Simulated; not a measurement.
# Se7Cr5STl, r2SCAN: a self-consistent calculation at fixed positions

Program: an electronic-structure code (development build), plane waves with its own PAW datasets. The cell is a crystal's, with a point defect. It was generated, and needn't be a real material.

## Input

Lengths are in Å, energies in eV and positions fractional. Keys for the starting density, mixing and convergence are left out.

```yaml
crystal:
  lattice:
    - [0.139146, 3.414977, 0.00557]
    - [9.706689, -1.345533, 0.191311]
    - [2.193066, 0.07444, -8.533659]
  atoms:
    - { symbol: Se, position: [0.918622, 0.87137, 0.647354] }
    - { symbol: Se, position: [0.089652, 0.143328, 0.31229] }
    - { symbol: Cr, position: [0.83669, 0.591739, 0.816373] }
    - { symbol: Cr, position: [0.144529, 0.382167, 0.176448] }
    - { symbol: Se, position: [0.717503, 0.340473, 0.006723] }
    - { symbol: Se, position: [0.308002, 0.632161, 0.964829] }
    - { symbol: Cr, position: [0.139528, 0.310736, 0.531232] }
    - { symbol: Cr, position: [0.843289, 0.705791, 0.480915] }
    - { symbol: Se, position: [0.651815, 0.202179, 0.675605] }
    - { symbol: Se, position: [0.39184, 0.821144, 0.34615] }
    - { symbol: Se, position: [0.253881, 0.492305, 0.679362] }
    - { symbol: S, position: [0.739212, 0.484417, 0.350169] }
    - { symbol: Cr, position: [0.540664, 0.981365, 0.492956] }
    - { symbol: Tl, position: [0.022551, 0.98928, 0.996281] }
kpoints:
  mp_grid: { grid: [5, 2, 2], shift: [0.0, 0.0, 0.0] }
magnetization:
  spin_polarized: false
scf:
  occupations: { method: fermi_dirac }
  lower_state_search: "off"
hamiltonian:
  pseudopotentials: { kind: paw }
  xc: r2scan
basis:
  ecutwfc: 500
```

## Result

- Free energy: -67624.3228 eV per cell, -4830.3088 eV per atom (its zero depends on the PAW datasets)
- Energy extrapolated to zero smearing: -67624.0228 eV per cell
- Valence electrons: 201
- k-points at the start of the run: 12
- Spin: not polarised

Electrons near each atom are the smooth valence density's integral over a sphere (radii in Å: Se 1.40, Cr 1.40, S 1.32, Tl 1.40). The spheres may overlap, only waves up to 11 Å⁻¹ are summed, and the values aren't ionic charges.

| Atom | Electrons |
|---|---|
| Se 1 | 15.44 |
| Se 2 | 15.12 |
| Cr 3 | 13.87 |
| Cr 4 | 13.53 |
| Se 5 | 15.20 |
| Se 6 | 15.32 |
| Cr 7 | 13.63 |
| Cr 8 | 13.61 |
| Se 9 | 15.29 |
| Se 10 | 15.47 |
| Se 11 | 15.21 |
| S 12 | 5.27 |
| Cr 13 | 13.83 |
| Tl 14 | 11.12 |

Long-wave Fourier components of the smooth valence density, as its integral over the cell times exp(-iG·r), in electrons:

| h k l | d, Å | Re | Im |
|---|---|---|---|
| 0 1 0 | 9.496 | -12.6 | -3.53 |
| 0 0 1 | 8.575 | -26.3 | 12.0 |
| 0 1 1 | 7.243 | -34.2 | -21.7 |
| 0 1 -1 | 5.743 | -16.6 | 7.91 |
| 0 2 0 | 4.748 | -4.15 | 11.0 |
| 0 2 1 | 4.627 | 28.2 | 0.77 |
| 0 1 2 | 4.294 | -20.5 | 13.7 |
| 0 0 2 | 4.288 | 17.4 | -4.28 |
| 0 2 -1 | 3.801 | 1.36 | -19.4 |
| 0 2 2 | 3.622 | 26.4 | 7.75 |
| 0 1 -2 | 3.610 | 31.0 | 4.45 |
| 1 0 0 | 3.399 | 18.6 | -3.48 |
| 1 -1 0 | 3.311 | -1.92 | 15.8 |
| 0 3 1 | 3.219 | -5.50 | -2.70 |

This state isn't known to be the ground state.
